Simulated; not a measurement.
# Cs2NaNbCd6, r2SCAN: a self-consistent calculation at fixed positions

Program: an electronic-structure code (development build), plane waves with its own PAW datasets. The cell is a known structure type with other elements put in, at an estimated volume. It was generated, and needn't be a real material.

## Input

Lengths are in Å, energies in eV and positions fractional. Keys for the starting density, mixing and convergence are left out.

```yaml
crystal:
  lattice:
    - [0.0, 5.119908, 5.119908]
    - [5.119908, 0.0, 5.119908]
    - [5.119908, 5.119908, 0.0]
  atoms:
    - { symbol: Cs, position: [0.25, 0.25, 0.25] }
    - { symbol: Cs, position: [0.75, 0.75, 0.75] }
    - { symbol: Na, position: [0.5, 0.5, 0.5] }
    - { symbol: Nb, position: [0.0, 0.0, 0.0] }
    - { symbol: Cd, position: [0.23135, 0.76865, 0.76865] }
    - { symbol: Cd, position: [0.76865, 0.23135, 0.76865] }
    - { symbol: Cd, position: [0.76865, 0.23135, 0.23135] }
    - { symbol: Cd, position: [0.23135, 0.76865, 0.23135] }
    - { symbol: Cd, position: [0.76865, 0.76865, 0.23135] }
    - { symbol: Cd, position: [0.23135, 0.23135, 0.76865] }
kpoints:
  mp_grid: { grid: [3, 3, 3], shift: [0.0, 0.0, 0.0] }
magnetization:
  spin_polarized: false
scf:
  occupations: { method: fermi_dirac }
  lower_state_search: "off"
hamiltonian:
  pseudopotentials: { kind: paw }
  xc: r2scan
basis:
  ecutwfc: 500
```

## Result

- Free energy: -67024.6620 eV per cell, -6702.4662 eV per atom (its zero depends on the PAW datasets)
- Energy extrapolated to zero smearing: -67024.6364 eV per cell
- Valence electrons: 160
- k-points at the start of the run: 4
- Spin: not polarised

Electrons near each atom are the smooth valence density's integral over a sphere (radii in Å: Cs 1.40, Na 1.40, Nb 1.40, Cd 1.40). The spheres may overlap, only waves up to 11 Å⁻¹ are summed, and the values aren't ionic charges.

| Atom | Electrons |
|---|---|
| Cs 1 | 6.73 |
| Cs 2 | 6.73 |
| Na 3 | 8.57 |
| Nb 4 | 12.34 |
| Cd 5 | 18.96 |
| Cd 6 | 18.96 |
| Cd 7 | 18.96 |
| Cd 8 | 18.96 |
| Cd 9 | 18.96 |
| Cd 10 | 18.96 |

Long-wave Fourier components of the smooth valence density, as its integral over the cell times exp(-iG·r), in electrons:

| h k l | d, Å | Re | Im |
|---|---|---|---|
| 0 0 1 | 5.912 | 15.4 | 0.00 |
| 0 1 0 | 5.912 | 15.4 | 0.00 |
| 1 0 0 | 5.912 | 15.4 | 0.00 |
| 1 1 1 | 5.912 | 15.4 | 0.00 |
| 0 1 1 | 5.120 | 41.6 | 0.00 |
| 1 0 1 | 5.120 | 41.6 | 0.00 |
| 1 1 0 | 5.120 | 41.6 | 0.00 |
| 1 2 1 | 3.620 | -4.89 | 0.00 |
| 2 1 1 | 3.620 | -4.89 | 0.00 |
| 0 1 -1 | 3.620 | -4.89 | 0.00 |
| 1 0 -1 | 3.620 | -4.89 | 0.00 |
| 1 1 2 | 3.620 | -4.89 | 0.00 |
| 1 -1 0 | 3.620 | -4.89 | 0.00 |
| 0 1 2 | 3.087 | -2.79 | 0.00 |

This state isn't known to be the ground state.
